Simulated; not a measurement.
# S4Cr2Co2, PBE with spin-orbit coupling: a self-consistent calculation at fixed positions

Program: an electronic-structure code (development build), plane waves with its own PAW datasets. The cell is a known structure type with other elements put in, at an estimated volume. It was generated, and needn't be a real material.

## Input

Lengths are in Å, energies in eV and positions fractional. Keys for the starting density, mixing and convergence are left out.

```yaml
crystal:
  lattice:
    - [3.02516203, 0.0, 0.0]
    - [-1.51258102, 2.61986786, 0.0]
    - [0.0, 0.0, 15.80838044]
  atoms:
    - { symbol: S, position: [0.0, 0.0, 0.16] }
    - { symbol: S, position: [0.0, 0.0, 0.66] }
    - { symbol: S, position: [0.0, 0.0, 0.34] }
    - { symbol: S, position: [0.0, 0.0, 0.84] }
    - { symbol: Cr, position: [0.3333, 0.6667, 0.25], spin: 3, spin_axis: [0.0, 0.0, 1.0] }
    - { symbol: Cr, position: [0.6666, 0.3333, 0.75], spin: 3, spin_axis: [0.0, 0.0, 1.0] }
    - { symbol: Co, position: [0.0, 0.0, 0.0], spin: 3, spin_axis: [0.0, 0.0, 1.0] }
    - { symbol: Co, position: [0.0, 0.0, 0.5], spin: 3, spin_axis: [0.0, 0.0, 1.0] }
kpoints:
  mp_grid: { grid: [7, 7, 2], shift: [0.0, 0.0, 0.0] }
magnetization:
  noncollinear: true
  spin_orbit: true
scf:
  occupations: { method: cold, width: 0.0424 }
hamiltonian:
  pseudopotentials: { kind: paw_fr }
  xc: pbe
basis:
  ecutwfc: 420
```

## Result

- Free energy: -20617.5064 eV per cell, -2577.1883 eV per atom (its zero depends on the PAW datasets)
- Energy extrapolated to zero smearing: -20617.5067 eV per cell
- Valence electrons: 86
- k-points at the start of the run: 56
- Spin: spinor wavefunctions
- Total spin moment of the cell: about (0.0, 0.0, 3.3) μB

Electrons near each atom are the smooth valence density's integral over a sphere (radii in Å: S 1.32, Cr 1.40, Co 1.39). The spheres may overlap, only waves up to 11 Å⁻¹ are summed, and the values aren't ionic charges. The spin moments are the program's own, under a smooth weight round each atom that overlaps its neighbours', so an atom can show some of a neighbour's spin and they needn't add up to the total.

| Atom | Electrons | Spin moment (x, y, z), μB |
|---|---|---|
| S 1 | 5.56 | 0.00, 0.00, 0.01 |
| S 2 | 5.56 | 0.00, 0.00, 0.01 |
| S 3 | 5.56 | 0.00, 0.00, 0.01 |
| S 4 | 5.56 | 0.00, 0.00, 0.01 |
| Cr 5 | 14.31 | 0.00, 0.00, -0.07 |
| Cr 6 | 14.31 | 0.00, 0.00, -0.07 |
| Co 7 | 16.01 | 0.00, 0.00, 1.72 |
| Co 8 | 16.01 | 0.00, 0.00, 1.72 |

Long-wave Fourier components of the smooth valence density, as its integral over the cell times exp(-iG·r), in electrons:

| h k l | d, Å | Re | Im |
|---|---|---|---|
| 0 0 2 | 7.904 | -2.83 | 0.00 |
| 0 0 4 | 3.952 | 40.6 | 0.00 |
| 0 0 6 | 2.635 | 14.0 | 0.00 |
| 0 1 0 | 2.620 | 22.6 | 0.00 |
| 1 0 0 | 2.620 | 22.6 | 0.00 |
| 1 -1 0 | 2.620 | 22.6 | 0.00 |
| 0 1 1 | 2.585 | 14.7 | 0.00 |
| 0 1 -1 | 2.585 | -14.7 | 0.00 |
| 1 0 1 | 2.585 | -14.7 | 0.00 |
| 1 0 -1 | 2.585 | 14.7 | 0.00 |
| 1 -1 1 | 2.585 | 14.7 | 0.00 |
| 1 -1 -1 | 2.585 | -14.7 | 0.00 |
| 0 1 2 | 2.487 | 27.6 | 0.00 |
| 0 1 -2 | 2.487 | 27.6 | 0.00 |

This state isn't known to be the ground state.
